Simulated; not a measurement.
# Fe4Na4O8, PBE: a self-consistent calculation at fixed positions

Program: an electronic-structure code (development build), plane waves with its own PAW datasets. The cell matches entry 1008191 of the Crystallography Open Database, at 1.003 times its volume per atom.

## Input

Lengths are in Å, energies in eV and positions fractional. Keys for the starting density, mixing and convergence are left out.

```yaml
crystal:
  lattice:
    - [5.67803019, 0.0, 0.0]
    - [0.0, 7.14358665, 0.0]
    - [0.0, 0.0, 5.38271656]
  atoms:
    - { symbol: Fe, position: [0.062, 0.13, 0.0], spin: 4.0 }
    - { symbol: Fe, position: [0.938, 0.87, 0.5], spin: -4.0 }
    - { symbol: Fe, position: [0.438, 0.63, 0.5], spin: 4.0 }
    - { symbol: Fe, position: [0.562, 0.37, 0.0], spin: -4.0 }
    - { symbol: Na, position: [0.416, 0.151, 0.489], spin: 0.0 }
    - { symbol: Na, position: [0.584, 0.849, 0.989], spin: 0.0 }
    - { symbol: Na, position: [0.084, 0.651, 0.989], spin: 0.0 }
    - { symbol: Na, position: [0.916, 0.349, 0.489], spin: 0.0 }
    - { symbol: O, position: [0.043, 0.084, 0.339], spin: 0.0 }
    - { symbol: O, position: [0.957, 0.916, 0.839], spin: 0.0 }
    - { symbol: O, position: [0.457, 0.584, 0.839], spin: 0.0 }
    - { symbol: O, position: [0.543, 0.416, 0.339], spin: 0.0 }
    - { symbol: O, position: [0.38, 0.153, 0.927], spin: 0.0 }
    - { symbol: O, position: [0.62, 0.847, 0.427], spin: 0.0 }
    - { symbol: O, position: [0.12, 0.653, 0.427], spin: 0.0 }
    - { symbol: O, position: [0.88, 0.347, 0.927], spin: 0.0 }
kpoints:
  mp_grid: { grid: [3, 3, 4], shift: [0.5, 0.0, 0.0] }
magnetization:
  spin_polarized: true
scf:
  occupations: { method: fermi_dirac }
hamiltonian:
  pseudopotentials: { kind: paw }
  xc: pbe
basis:
  ecutwfc: 420
```

## Result

- Free energy: -28411.3876 eV per cell, -1775.7117 eV per atom (its zero depends on the PAW datasets)
- Energy extrapolated to zero smearing: -28411.3871 eV per cell
- Valence electrons: 148
- k-points at the start of the run: 14
- Spin: collinear
- Total spin moment of the cell: about 0.0 μB

Electrons near each atom are the smooth valence density's integral over a sphere (radii in Å: Fe 1.40, Na 1.40, O 0.95). The spheres may overlap, only waves up to 11 Å⁻¹ are summed, and the values aren't ionic charges. The spin moments are the program's own, from other spheres that don't overlap.

| Atom | Electrons | Spin moment, μB |
|---|---|---|
| Fe 1 | 16.41 | 3.22 |
| Fe 2 | 16.41 | -3.22 |
| Fe 3 | 16.41 | 3.22 |
| Fe 4 | 16.41 | -3.22 |
| Na 5 | 8.43 | 0.00 |
| Na 6 | 8.43 | 0.00 |
| Na 7 | 8.43 | 0.00 |
| Na 8 | 8.43 | 0.00 |
| O 9 | 5.71 | 0.00 |
| O 10 | 5.71 | 0.00 |
| O 11 | 5.71 | 0.00 |
| O 12 | 5.71 | 0.00 |
| O 13 | 5.67 | 0.02 |
| O 14 | 5.67 | -0.02 |
| O 15 | 5.67 | 0.02 |
| O 16 | 5.67 | -0.02 |

Long-wave Fourier components of the smooth valence density, as its integral over the cell times exp(-iG·r), in electrons:

| h k l | d, Å | Re | Im |
|---|---|---|---|
| 1 1 0 | 4.445 | 27.3 | 0.00 |
| 1 -1 0 | 4.445 | 27.3 | 0.00 |
| 0 1 1 | 4.299 | -3.09 | -23.9 |
| 0 1 -1 | 4.299 | 3.09 | -23.9 |
| 0 2 0 | 3.572 | -9.17 | 0.00 |
| 1 1 1 | 3.427 | -1.02 | -8.70 |
| 1 1 -1 | 3.427 | 1.02 | -8.70 |
| 1 -1 1 | 3.427 | -1.02 | -8.70 |
| 1 -1 -1 | 3.427 | 1.02 | -8.70 |
| 1 2 0 | 3.023 | -45.9 | 0.00 |
| 1 -2 0 | 3.023 | 45.9 | 0.00 |
| 2 0 0 | 2.839 | 59.9 | 0.00 |
| 0 0 2 | 2.691 | 70.1 | 32.0 |
| 2 1 0 | 2.638 | 5.83 | 0.00 |

This state isn't known to be the ground state.
